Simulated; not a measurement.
# F6I2Sn4, PBE: a self-consistent calculation at fixed positions

Program: an electronic-structure code (development build), plane waves with its own PAW datasets. The cell is a crystal's, with a point defect. It was generated, and needn't be a real material. It carries a charge of +1 e.

## Input

Lengths are in Å, energies in eV and positions fractional. Keys for the starting density, mixing and convergence are left out.

```yaml
crystal:
  lattice:
    - [0.014624, 4.35446, -0.022464]
    - [6.683848, -2.154643, 0.105507]
    - [-0.130429, 0.048002, -9.226982]
  atoms:
    - { symbol: F, position: [0.210634, 0.417172, 0.463094] }
    - { symbol: F, position: [0.797906, 0.584426, 0.958397] }
    - { symbol: F, position: [0.203332, 0.415905, 0.040294] }
    - { symbol: F, position: [0.792621, 0.582937, 0.53986] }
    - { symbol: I, position: [0.009596, 0.031545, 0.751828] }
    - { symbol: Sn, position: [0.98188, 0.964791, 0.254107] }
    - { symbol: F, position: [0.289644, 0.574981, 0.753978] }
    - { symbol: F, position: [0.705322, 0.418413, 0.250809] }
    - { symbol: Sn, position: [0.370684, 0.724974, 0.564602] }
    - { symbol: Sn, position: [0.627051, 0.275229, 0.068164] }
    - { symbol: I, position: [0.361165, 0.726325, 0.940106] }
    - { symbol: Sn, position: [0.629874, 0.272726, 0.436162] }
kpoints:
  mp_grid: { grid: [4, 3, 2], shift: [0.0, 0.0, 0.0] }
magnetization:
  spin_polarized: false
scf:
  occupations: { method: gaussian, width: 0.0283 }
  lower_state_search: "off"
hamiltonian:
  pseudopotentials: { kind: paw }
  xc: pbe
total_charge: 1
basis:
  ecutwfc: 420
```

## Result

- Free energy: -43975.4863 eV per cell, -3664.6239 eV per atom (its zero depends on the PAW datasets)
- Energy extrapolated to zero smearing: -43975.4842 eV per cell
- Valence electrons: 131
- k-points at the start of the run: 14
- Spin: not polarised

Electrons near each atom are the smooth valence density's integral over a sphere (radii in Å: F 0.96, I 1.40, Sn 1.40). The spheres may overlap, only waves up to 11 Å⁻¹ are summed, and the values aren't ionic charges.

| Atom | Electrons |
|---|---|
| F 1 | 6.68 |
| F 2 | 6.64 |
| F 3 | 6.66 |
| F 4 | 6.68 |
| I 5 | 14.97 |
| Sn 6 | 11.90 |
| F 7 | 6.76 |
| F 8 | 6.81 |
| Sn 9 | 12.05 |
| Sn 10 | 12.18 |
| I 11 | 14.94 |
| Sn 12 | 12.08 |

Long-wave Fourier components of the smooth valence density, as the integral over the cell of the density times exp(-iG·r), in electrons:

| h k l | d, Å | Re | Im |
|---|---|---|---|
| 0 0 1 | 9.224 | 2.68 | 3.73 |
| 0 1 0 | 6.689 | -15.8 | 2.23 |
| 0 1 -1 | 5.489 | 22.0 | 0.24 |
| 0 1 1 | 5.344 | -23.0 | 5.25 |
| 0 0 2 | 4.612 | 16.9 | 1.92 |
| 1 0 0 | 4.149 | -2.70 | -2.06 |
| 1 -1 0 | 4.132 | -0.88 | 2.03 |
| 0 1 -2 | 3.848 | -31.3 | 2.18 |
| 1 -1 1 | 3.797 | -22.8 | 3.47 |
| 1 0 1 | 3.785 | 18.2 | 0.38 |
| 1 0 -1 | 3.782 | -19.8 | -5.22 |
| 0 1 2 | 3.748 | -34.5 | 3.34 |
| 1 -1 -1 | 3.745 | 18.5 | -0.67 |
| 0 2 0 | 3.345 | 0.39 | -0.90 |

This state isn't known to be the ground state.
